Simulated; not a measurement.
# H2Se, PBE: a self-consistent calculation at fixed positions

Program: an electronic-structure code (development build), plane waves with its own PAW datasets. The cell is a known structure type with other elements put in, at an estimated volume. It was generated, and needn't be a real material.

## Input

Lengths are in Å, energies in eV and positions fractional. Keys for the starting density, mixing and convergence are left out.

```yaml
crystal:
  lattice:
    - [0.0, 2.999505, 2.999505]
    - [2.999505, 0.0, 2.999505]
    - [2.999505, 2.999505, 0.0]
  atoms:
    - { symbol: H, position: [0.25, 0.25, 0.25] }
    - { symbol: H, position: [0.75, 0.75, 0.75] }
    - { symbol: Se, position: [0.0, 0.0, 0.0] }
kpoints:
  mp_grid: { grid: [5, 5, 5], shift: [0.0, 0.0, 0.0] }
magnetization:
  spin_polarized: false
scf:
  occupations: { method: fermi_dirac }
  lower_state_search: "off"
hamiltonian:
  pseudopotentials: { kind: paw }
  xc: pbe
basis:
  ecutwfc: 420
```

## Result

- Free energy: -5496.7547 eV per cell, -1832.2516 eV per atom (its zero depends on the PAW datasets)
- Energy extrapolated to zero smearing: -5496.7187 eV per cell
- Valence electrons: 18
- k-points at the start of the run: 10
- Spin: not polarised

Electrons near each atom are the smooth valence density's integral over a sphere (radii in Å: H 0.66, Se 1.40). The spheres may overlap, only waves up to 11 Å⁻¹ are summed, and the values aren't ionic charges.

| Atom | Electrons |
|---|---|
| H 1 | 0.40 |
| H 2 | 0.40 |
| Se 3 | 14.50 |

Long-wave Fourier components of the smooth valence density, as its integral over the cell times exp(-iG·r), in electrons:

| h k l | d, Å | Re | Im |
|---|---|---|---|
| 0 0 1 | 3.463 | 11.7 | 0.00 |
| 0 1 0 | 3.463 | 11.7 | 0.00 |
| 1 0 0 | 3.463 | 11.7 | 0.00 |
| 1 1 1 | 3.463 | 11.7 | 0.00 |
| 0 1 1 | 2.999 | 9.65 | 0.00 |
| 1 0 1 | 2.999 | 9.65 | 0.00 |
| 1 1 0 | 2.999 | 9.65 | 0.00 |
| 0 1 -1 | 2.121 | 8.87 | 0.00 |
| 1 0 -1 | 2.121 | 8.87 | 0.00 |
| 1 1 2 | 2.121 | 8.87 | 0.00 |
| 1 2 1 | 2.121 | 8.87 | 0.00 |
| 1 -1 0 | 2.121 | 8.87 | 0.00 |
| 2 1 1 | 2.121 | 8.87 | 0.00 |
| 0 1 2 | 1.809 | 7.02 | 0.00 |

This state isn't known to be the ground state.
